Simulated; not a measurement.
# Cs4Cl12Re2, r2SCAN: a self-consistent calculation at fixed positions

Program: an electronic-structure code (development build), plane waves with its own PAW datasets. The cell is disordered. It was generated, and needn't be a real material. It carries a charge of -1 e.

## Input

Lengths are in Å, energies in eV and positions fractional. Keys for the starting density, mixing and convergence are left out.

```yaml
crystal:
  lattice:
    - [8.593274, 0.66024, 0.734743]
    - [-0.164434, 8.03676, 0.148351]
    - [0.802839, 0.422531, 8.694649]
  atoms:
    - { symbol: Cs, position: [0.462297, 0.501385, 0.318775] }
    - { symbol: Cs, position: [0.649572, 0.847808, 0.607767] }
    - { symbol: Cs, position: [0.103143, 0.135715, 0.509833] }
    - { symbol: Cs, position: [0.972468, 0.59735, 0.229024] }
    - { symbol: Cl, position: [0.803706, 0.005452, 0.23267] }
    - { symbol: Cl, position: [0.272102, 0.875854, 0.216079] }
    - { symbol: Cl, position: [0.284443, 0.355258, 0.025511] }
    - { symbol: Cl, position: [0.371326, 0.100912, 0.861217] }
    - { symbol: Cl, position: [0.038282, 0.184485, 0.123907] }
    - { symbol: Cl, position: [0.454184, 0.60562, 0.924205] }
    - { symbol: Cl, position: [0.651339, 0.326971, 0.973833] }
    - { symbol: Cl, position: [0.138842, 0.922993, 0.978286] }
    - { symbol: Cl, position: [0.255883, 0.745662, 0.637543] }
    - { symbol: Cl, position: [0.899984, 0.127029, 0.896132] }
    - { symbol: Cl, position: [0.548478, 0.27299, 0.649948] }
    - { symbol: Cl, position: [0.978923, 0.819987, 0.790365] }
    - { symbol: Re, position: [0.583727, 0.920829, 0.041997] }
    - { symbol: Re, position: [0.908125, 0.480022, 0.766891] }
kpoints:
  mp_grid: { grid: [2, 3, 2], shift: [0.5, 0.5, 0.0] }
magnetization:
  spin_polarized: false
scf:
  occupations: { method: gaussian, width: 0.0575 }
  lower_state_search: "off"
hamiltonian:
  pseudopotentials: { kind: paw }
  xc: r2scan
total_charge: -1
basis:
  ecutwfc: 500
```

## Result

- Free energy: -57499.6279 eV per cell, -3194.4238 eV per atom (its zero depends on the PAW datasets)
- Energy extrapolated to zero smearing: -57499.6084 eV per cell
- Valence electrons: 151
- k-points at the start of the run: 6
- Spin: not polarised

Electrons near each atom are the smooth valence density's integral over a sphere (radii in Å: Cs 1.40, Cl 1.28, Re 1.40). The spheres may overlap, only waves up to 11 Å⁻¹ are summed, and the values aren't ionic charges.

| Atom | Electrons |
|---|---|
| Cs 1 | 6.69 |
| Cs 2 | 6.69 |
| Cs 3 | 6.69 |
| Cs 4 | 6.68 |
| Cl 5 | 6.16 |
| Cl 6 | 6.16 |
| Cl 7 | 6.11 |
| Cl 8 | 6.10 |
| Cl 9 | 6.17 |
| Cl 10 | 6.09 |
| Cl 11 | 6.13 |
| Cl 12 | 6.15 |
| Cl 13 | 6.20 |
| Cl 14 | 6.16 |
| Cl 15 | 6.15 |
| Cl 16 | 6.14 |
| Re 17 | 12.90 |
| Re 18 | 12.95 |

Long-wave Fourier components of the smooth valence density, as the integral over the cell of the density times exp(-iG·r), in electrons:

| h k l | d, Å | Re | Im |
|---|---|---|---|
| 0 0 1 | 8.587 | 33.6 | 13.0 |
| 1 0 0 | 8.500 | 2.20 | 1.07 |
| 0 1 0 | 8.014 | 12.5 | 1.80 |
| 1 0 1 | 6.656 | -10.6 | 5.64 |
| 0 1 1 | 6.028 | 11.7 | -11.6 |
| 1 1 0 | 5.972 | 2.70 | -5.38 |
| 0 1 -1 | 5.703 | 7.25 | 2.40 |
| 1 -1 0 | 5.699 | -3.72 | 2.31 |
| 1 0 -1 | 5.570 | 2.69 | -1.63 |
| 1 1 1 | 5.333 | 0.68 | -4.91 |
| 1 -1 1 | 4.931 | 12.2 | -5.34 |
| 1 -1 -1 | 4.585 | -18.5 | 13.9 |
| 1 1 -1 | 4.562 | -4.52 | 2.33 |
| 0 0 2 | 4.293 | -1.94 | -6.91 |

This state isn't known to be the ground state.
